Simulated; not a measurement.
# SbRuCd, r2SCAN: a self-consistent calculation at fixed positions

Program: an electronic-structure code (development build), plane waves with its own PAW datasets. The cell is a known structure type with other elements put in, then strained and with its atoms displaced. It was generated, and needn't be a real material.

## Input

Lengths are in Å, energies in eV and positions fractional. Keys for the starting density, mixing and convergence are left out.

```yaml
crystal:
  lattice:
    - [-0.031799, 3.421365, 3.365252]
    - [3.292085, 0.042824, 3.29063]
    - [3.316271, 3.370928, 0.018638]
  atoms:
    - { symbol: Sb, position: [0.950458, 0.967623, 0.019489] }
    - { symbol: Ru, position: [0.302946, 0.237998, 0.235187] }
    - { symbol: Cd, position: [0.526488, 0.5406, 0.500041] }
kpoints:
  mp_grid: { grid: [5, 5, 5], shift: [0.5, 0.5, 0.0] }
magnetization:
  spin_polarized: false
scf:
  occupations: { method: gaussian, width: 0.0238 }
  lower_state_search: "off"
hamiltonian:
  pseudopotentials: { kind: paw }
  xc: r2scan
basis:
  ecutwfc: 500
```

## Result

- Free energy: -20656.6167 eV per cell, -6885.5389 eV per atom (its zero depends on the PAW datasets)
- Energy extrapolated to zero smearing: -20656.6160 eV per cell
- Valence electrons: 51
- k-points at the start of the run: 63
- Spin: not polarised

Electrons near each atom are the smooth valence density's integral over a sphere (radii in Å: Sb 1.40, Ru 1.40, Cd 1.40). The spheres may overlap, only waves up to 11 Å⁻¹ are summed, and the values aren't ionic charges.

| Atom | Electrons |
|---|---|
| Sb 1 | 13.08 |
| Ru 2 | 15.04 |
| Cd 3 | 18.76 |

Long-wave Fourier components of the smooth valence density, as its integral over the cell times exp(-iG·r), in electrons:

| h k l | d, Å | Re | Im |
|---|---|---|---|
| 1 0 0 | 3.914 | -9.13 | -5.32 |
| 1 1 1 | 3.864 | -2.42 | 21.9 |
| 0 0 1 | 3.837 | -3.86 | -12.9 |
| 0 1 0 | 3.799 | -3.70 | -5.54 |
| 1 0 1 | 3.374 | 13.4 | 1.99 |
| 0 1 1 | 3.320 | 13.0 | -4.66 |
| 1 1 0 | 3.317 | 11.2 | 1.55 |
| 2 1 1 | 2.399 | 21.5 | -5.24 |
| 1 -1 0 | 2.369 | 24.8 | -1.23 |
| 1 0 -1 | 2.366 | 24.1 | -1.97 |
| 1 1 2 | 2.364 | 24.4 | -3.19 |
| 0 1 -1 | 2.333 | 24.4 | -0.68 |
| 1 2 1 | 2.327 | 21.5 | -3.60 |
| 2 0 1 | 2.048 | -0.49 | 11.0 |

This state isn't known to be the ground state.
